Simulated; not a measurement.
# O9P3KNi, r2SCAN: a self-consistent calculation at fixed positions

Program: an electronic-structure code (development build), plane waves with its own PAW datasets. The cell is disordered. It was generated, and needn't be a real material.

## Input

Lengths are in Å, energies in eV and positions fractional. Keys for the starting density, mixing and convergence are left out.

```yaml
crystal:
  lattice:
    - [7.042996, -0.444055, 1.327754]
    - [0.686339, 5.361476, -0.835959]
    - [0.622416, 0.141709, 5.693116]
  atoms:
    - { symbol: O, position: [0.150152, 0.380415, 0.91741] }
    - { symbol: O, position: [0.858698, 0.44287, 0.976204] }
    - { symbol: O, position: [0.15895, 0.236381, 0.53407] }
    - { symbol: P, position: [0.600976, 0.827146, 0.534546] }
    - { symbol: P, position: [0.640839, 0.258313, 0.35466] }
    - { symbol: P, position: [0.723528, 0.080621, 0.885751] }
    - { symbol: O, position: [0.369836, 0.532138, 0.619478] }
    - { symbol: O, position: [0.887816, 0.767338, 0.166282] }
    - { symbol: O, position: [0.968611, 0.119389, 0.163531] }
    - { symbol: K, position: [0.336941, 0.80661, 0.132808] }
    - { symbol: O, position: [0.045842, 0.442573, 0.305324] }
    - { symbol: O, position: [0.403552, 0.188362, 0.71406] }
    - { symbol: O, position: [0.862219, 0.310399, 0.583295] }
    - { symbol: Ni, position: [0.060339, 0.785592, 0.729023] }
kpoints:
  mp_grid: { grid: [3, 4, 4], shift: [0.0, 0.5, 0.5] }
magnetization:
  spin_polarized: false
scf:
  occupations: { method: fermi_dirac }
  lower_state_search: "off"
hamiltonian:
  pseudopotentials: { kind: paw }
  xc: r2scan
basis:
  ecutwfc: 500
```

## Result

- Free energy: -14741.0777 eV per cell, -1052.9341 eV per atom (its zero depends on the PAW datasets)
- Energy extrapolated to zero smearing: -14740.8608 eV per cell
- Valence electrons: 96
- k-points at the start of the run: 24
- Spin: not polarised

Electrons near each atom are the smooth valence density's integral over a sphere (radii in Å: O 0.95, P 1.39, K 1.40, Ni 1.38). The spheres may overlap, only waves up to 11 Å⁻¹ are summed, and the values aren't ionic charges.

| Atom | Electrons |
|---|---|
| O 1 | 5.15 |
| O 2 | 5.26 |
| O 3 | 5.17 |
| P 4 | 3.88 |
| P 5 | 3.82 |
| P 6 | 3.92 |
| O 7 | 5.30 |
| O 8 | 5.25 |
| O 9 | 5.24 |
| K 10 | 7.80 |
| O 11 | 5.18 |
| O 12 | 5.30 |
| O 13 | 5.27 |
| Ni 14 | 16.70 |

Long-wave Fourier components of the smooth valence density, as the integral over the cell of the density times exp(-iG·r), in electrons:

| h k l | d, Å | Re | Im |
|---|---|---|---|
| 1 0 0 | 6.858 | 25.6 | -8.35 |
| 0 0 1 | 5.439 | -1.66 | 13.0 |
| 0 1 0 | 5.420 | -3.80 | 0.20 |
| 1 0 1 | 5.046 | 15.4 | 6.15 |
| 1 1 0 | 4.406 | 1.34 | 6.22 |
| 0 1 -1 | 4.115 | 5.09 | 6.71 |
| 1 -1 0 | 4.114 | -9.31 | -1.39 |
| 1 -1 1 | 3.826 | 8.56 | -0.01 |
| 1 0 -1 | 3.756 | -3.99 | 1.03 |
| 0 1 1 | 3.612 | -1.19 | 5.34 |
| 1 1 1 | 3.574 | -16.4 | 2.18 |
| 2 0 0 | 3.429 | 11.1 | 4.04 |
| 2 0 1 | 3.385 | 4.95 | 10.9 |
| 1 1 -1 | 3.291 | 14.4 | -6.00 |

This state isn't known to be the ground state. Spin polarisation was switched off, and a magnetic state may lie much lower.
